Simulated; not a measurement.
# Yb2Se2, PBE: a self-consistent calculation at fixed positions

Program: an electronic-structure code (development build), plane waves with its own PAW datasets. The cell matches entry 1539487 of the Crystallography Open Database, at 1.000 times its volume per atom.

## Input

Lengths are in Å, energies in eV and positions fractional. Keys for the starting density, mixing and convergence are left out.

```yaml
crystal:
  lattice:
    - [2.96576329, 2.96576329, 5.93152657]
    - [5.93152657, 2.96576329, 2.96576329]
    - [2.96576329, 5.93152657, 2.96576329]
  atoms:
    - { symbol: Yb, position: [0.25, 0.25, 0.25] }
    - { symbol: Yb, position: [0.75, 0.75, 0.75] }
    - { symbol: Se, position: [0.0, 0.0, 0.0] }
    - { symbol: Se, position: [0.5, 0.5, 0.5] }
kpoints:
  mp_grid: { grid: [5, 5, 5], shift: [0.0, 0.0, 0.0] }
magnetization:
  spin_polarized: true
scf:
  occupations: { method: cold, width: 0.0157 }
hamiltonian:
  pseudopotentials: { kind: paw }
  xc: pbe
basis:
  ecutwfc: 420
```

## Result

- Free energy: -38535.8968 eV per cell, -9633.9742 eV per atom (its zero depends on the PAW datasets)
- Energy extrapolated to zero smearing: -38535.8968 eV per cell
- Valence electrons: 80
- k-points at the start of the run: 19
- Spin: collinear, with every site's spin moment under 0.01 μB

Electrons near each atom are the smooth valence density's integral over a sphere (radii in Å: Yb 1.40, Se 1.40). The spheres may overlap, only waves up to 11 Å⁻¹ are summed, and the values aren't ionic charges.

| Atom | Electrons |
|---|---|
| Yb 1 | 22.01 |
| Yb 2 | 22.01 |
| Se 3 | 15.17 |
| Se 4 | 15.17 |

Long-wave Fourier components of the smooth valence density, as its integral over the cell times exp(-iG·r), in electrons:

| h k l | d, Å | Re | Im |
|---|---|---|---|
| 2 2 2 | 3.425 | -11.7 | 0.00 |
| 0 1 1 | 3.425 | -11.7 | 0.00 |
| 1 0 1 | 3.425 | -11.7 | 0.00 |
| 1 1 0 | 3.425 | -11.7 | 0.00 |
| 1 1 2 | 2.966 | 54.5 | 0.00 |
| 1 2 1 | 2.966 | 54.5 | 0.00 |
| 2 1 1 | 2.966 | 54.5 | 0.00 |
| 2 3 3 | 2.097 | 41.4 | 0.00 |
| 3 2 3 | 2.097 | 41.4 | 0.00 |
| 3 3 2 | 2.097 | 41.4 | 0.00 |
| 0 1 -1 | 2.097 | 41.4 | 0.00 |
| 1 0 -1 | 2.097 | 41.4 | 0.00 |
| 1 -1 0 | 2.097 | 41.4 | 0.00 |
| 3 4 3 | 1.788 | -7.30 | 0.00 |

This state isn't known to be the ground state.
